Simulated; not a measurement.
# Cu2CaCl2, a composed functional: a self-consistent calculation at fixed positions

Program: an electronic-structure code (development build), plane waves with its own PAW datasets. The cell is a known structure type with other elements put in, at an estimated volume. It was generated, and needn't be a real material.

## Input

Lengths are in Å, energies in eV and positions fractional. Keys for the starting density, mixing and convergence are left out.

```yaml
crystal:
  lattice:
    - [2.048841, 3.548696, 0.0]
    - [-2.048841, 3.548696, 0.0]
    - [0.0, 0.0, 6.784055]
  atoms:
    - { symbol: Cu, position: [0.3333, 0.3334, 0.37649] }
    - { symbol: Cu, position: [0.6667, 0.6666, 0.62351] }
    - { symbol: Ca, position: [0.0, 0.0, 0.0] }
    - { symbol: Cl, position: [0.3333, 0.3334, 0.7463] }
    - { symbol: Cl, position: [0.6667, 0.6666, 0.2537] }
kpoints:
  mp_grid: { grid: [3, 3, 2], shift: [0, 0, 0] }
magnetization:
  spin_polarized: false
scf:
  occupations: { method: fermi_dirac, width: 0.0274 }
hamiltonian:
  pseudopotentials: { kind: paw }
  xc:
    exchange: pbe
    correlation: pbe
    exx: { coeff: 0.321, omega: 0.242 }
basis:
  ecutwfc: 420
```

## Result

The hybrid ran on the mesh above. Its free energy and density were then corrected to a 5×5×3 mesh, by adding the change that a PBE run showed between the two meshes.

- Free energy: -17227.6867 eV per cell, -3445.5373 eV per atom (its zero depends on the PAW datasets)
- Valence electrons: 62
- k-points at the start of the run: 8
- Spin: not polarised

Electrons near each atom are the smooth valence density's integral over a sphere (radii in Å: Cu 1.40, Ca 1.40, Cl 1.28). The spheres may overlap, only waves up to 11 Å⁻¹ are summed, and the values aren't ionic charges.

| Atom | Electrons |
|---|---|
| Cu 1 | 18.38 |
| Cu 2 | 18.38 |
| Ca 3 | 8.37 |
| Cl 4 | 6.32 |
| Cl 5 | 6.32 |

Long-wave Fourier components of the smooth valence density, as its integral over the cell times exp(-iG·r), in electrons:

| h k l | d, Å | Re | Im |
|---|---|---|---|
| 0 0 1 | 6.784 | -17.4 | 0.00 |
| 0 1 0 | 3.549 | -13.6 | 0.00 |
| 1 0 0 | 3.549 | -13.5 | 0.00 |
| 1 1 0 | 3.549 | -13.5 | 0.00 |
| 0 0 2 | 3.392 | -1.45 | 0.00 |
| 0 1 1 | 3.144 | 4.74 | 0.00 |
| 0 1 -1 | 3.144 | 28.2 | 0.00 |
| 1 0 1 | 3.144 | 4.66 | 0.00 |
| 1 0 -1 | 3.144 | 28.2 | 0.00 |
| 1 1 1 | 3.144 | 28.2 | 0.00 |
| 1 1 -1 | 3.144 | 4.66 | 0.00 |
| 0 1 2 | 2.452 | 29.7 | 0.00 |
| 0 1 -2 | 2.452 | -15.9 | 0.00 |
| 1 0 2 | 2.452 | 29.6 | 0.00 |

This state isn't known to be the ground state.
